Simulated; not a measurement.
# PBO4, PBE with spin-orbit coupling: a self-consistent calculation at fixed positions

Program: an electronic-structure code (development build), plane waves with its own PAW datasets. The cell is a known structure type with other elements put in, at an estimated volume, with no exact symmetry. It was generated, and needn't be a real material.

## Input

Lengths are in Å, energies in eV and positions fractional. Keys for the starting density, mixing and convergence are left out.

```yaml
crystal:
  lattice:
    - [0.00955683, 4.36093301, -0.00070865]
    - [4.33671589, 0.00955683, -0.01925459]
    - [2.18789342, 2.18578732, -3.30552228]
  atoms:
    - { symbol: P, position: [0.99047, 0.990754, 0.999419] }
    - { symbol: B, position: [0.742954, 0.255825, 0.48673] }
    - { symbol: O, position: [0.399202, 0.259633, 0.750249] }
    - { symbol: O, position: [0.725852, 0.13135, 0.265971] }
    - { symbol: O, position: [0.866899, 0.990854, 0.74937] }
    - { symbol: O, position: [0.000938, 0.6105, 0.261994] }
kpoints:
  mp_grid: { grid: [5, 5, 6], shift: [0.0, 0.0, 0.5] }
magnetization:
  noncollinear: true
  spin_orbit: true
scf:
  occupations: { method: cold, width: 0.0963 }
hamiltonian:
  pseudopotentials: { kind: paw_fr }
  xc: pbe
basis:
  ecutwfc: 420
```

## Result

- Free energy: -3184.6817 eV per cell, -530.7803 eV per atom (its zero depends on the PAW datasets)
- Energy extrapolated to zero smearing: -3184.6817 eV per cell
- Valence electrons: 32
- k-points at the start of the run: 75
- Spin: spinor wavefunctions, with every site's spin moment under 0.01 μB

Electrons near each atom are the smooth valence density's integral over a sphere (radii in Å: P 1.39, B 1.15, O 0.95). The spheres may overlap, only waves up to 11 Å⁻¹ are summed, and the values aren't ionic charges.

| Atom | Electrons |
|---|---|
| P 1 | 9.64 |
| B 2 | 5.57 |
| O 3 | 6.02 |
| O 4 | 6.06 |
| O 5 | 6.08 |
| O 6 | 6.10 |

Long-wave Fourier components of the smooth valence density, as its integral over the cell times exp(-iG·r), in electrons:

| h k l | d, Å | Re | Im |
|---|---|---|---|
| 0 1 1 | 3.638 | 6.14 | 6.78 |
| 1 0 1 | 3.637 | 6.06 | -6.67 |
| 1 0 0 | 3.636 | 5.53 | 7.17 |
| 0 1 0 | 3.608 | 6.18 | -6.41 |
| 0 0 1 | 3.295 | -0.30 | -0.05 |
| 1 1 1 | 3.082 | -0.54 | 0.55 |
| 1 -1 0 | 3.068 | -0.72 | -0.78 |
| 1 1 2 | 2.258 | 0.57 | -10.6 |
| 1 -1 -1 | 2.252 | 1.83 | -10.6 |
| 1 1 0 | 2.244 | 1.07 | 10.9 |
| 1 -1 1 | 2.239 | 1.67 | 10.5 |
| 2 0 1 | 2.180 | -6.47 | 0.83 |
| 0 2 1 | 2.168 | -6.38 | 0.37 |
| 0 1 2 | 1.967 | -2.04 | 2.80 |

This state isn't known to be the ground state.
